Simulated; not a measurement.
# Al8Pt, BLYP: a self-consistent calculation at fixed positions

Program: an electronic-structure code (development build), plane waves with its own PAW datasets. The system is an isolated atom, molecule or cluster in a periodic box.

## Input

Lengths are in Å, energies in eV and positions fractional. Keys for the starting density, mixing and convergence are left out.

```yaml
crystal:
  lattice:
    - [12.964378, 0.0, 0.0]
    - [0.0, 12.53864, 0.0]
    - [0.0, 0.0, 12.682088]
  atoms:
    - { symbol: Al, position: [0.422293742, 0.332360464, 0.463099565] }
    - { symbol: Al, position: [0.449856879, 0.632395856, 0.373917863] }
    - { symbol: Al, position: [0.550726882, 0.452204654, 0.328601106] }
    - { symbol: Al, position: [0.678553944, 0.484913623, 0.493944233] }
    - { symbol: Al, position: [0.321446056, 0.527032868, 0.513333282] }
    - { symbol: Al, position: [0.448956752, 0.551789763, 0.671398894] }
    - { symbol: Al, position: [0.564527438, 0.375202901, 0.627855913] }
    - { symbol: Pt, position: [0.503962852, 0.504789731, 0.499428926] }
    - { symbol: Al, position: [0.583622242, 0.667639536, 0.541889816] }
kpoints:
  mp_grid: { grid: [1, 1, 1], shift: [0.0, 0.0, 0.0] }
magnetization:
  spin_polarized: false
scf:
  occupations: { method: fermi_dirac }
  lower_state_search: "off"
hamiltonian:
  pseudopotentials: { kind: paw }
  xc: blyp
basis:
  ecutwfc: 420
```

## Result

- Free energy: -16864.3981 eV per cell, -1873.8220 eV per atom (its zero depends on the PAW datasets)
- Energy extrapolated to zero smearing: -16864.0537 eV per cell
- Valence electrons: 42
- k-points at the start of the run: 1
- Spin: not polarised

Electrons near each atom are the smooth valence density's integral over a sphere (radii in Å: Al 1.40, Pt 1.40). The spheres may overlap, only waves up to 11 Å⁻¹ are summed, and the values aren't ionic charges.

| Atom | Electrons |
|---|---|
| Al 1 | 1.93 |
| Al 2 | 2.06 |
| Al 3 | 2.08 |
| Al 4 | 2.20 |
| Al 5 | 2.04 |
| Al 6 | 2.07 |
| Al 7 | 2.01 |
| Pt 8 | 17.90 |
| Al 9 | 2.06 |

Long-wave Fourier components of the smooth valence density, as its integral over the cell times exp(-iG·r), in electrons:

| h k l | d, Å | Re | Im |
|---|---|---|---|
| 1 0 0 | 12.964 | -34.9 | 0.74 |
| 0 0 1 | 12.682 | -34.5 | 0.19 |
| 0 1 0 | 12.539 | -34.4 | 0.87 |
| 1 0 1 | 9.066 | 28.5 | -0.65 |
| 1 0 -1 | 9.066 | 28.9 | -0.65 |
| 1 1 0 | 9.013 | 29.1 | -1.38 |
| 1 -1 0 | 9.013 | 28.6 | 0.08 |
| 0 1 1 | 8.916 | 28.8 | -0.94 |
| 0 1 -1 | 8.916 | 28.5 | -0.60 |
| 1 1 1 | 7.347 | -24.4 | 1.32 |
| 1 1 -1 | 7.347 | -23.3 | 1.12 |
| 1 -1 1 | 7.347 | -24.7 | -0.12 |
| 1 -1 -1 | 7.347 | -24.3 | 0.00 |
| 2 0 0 | 6.482 | 22.0 | -1.14 |

This state isn't known to be the ground state.
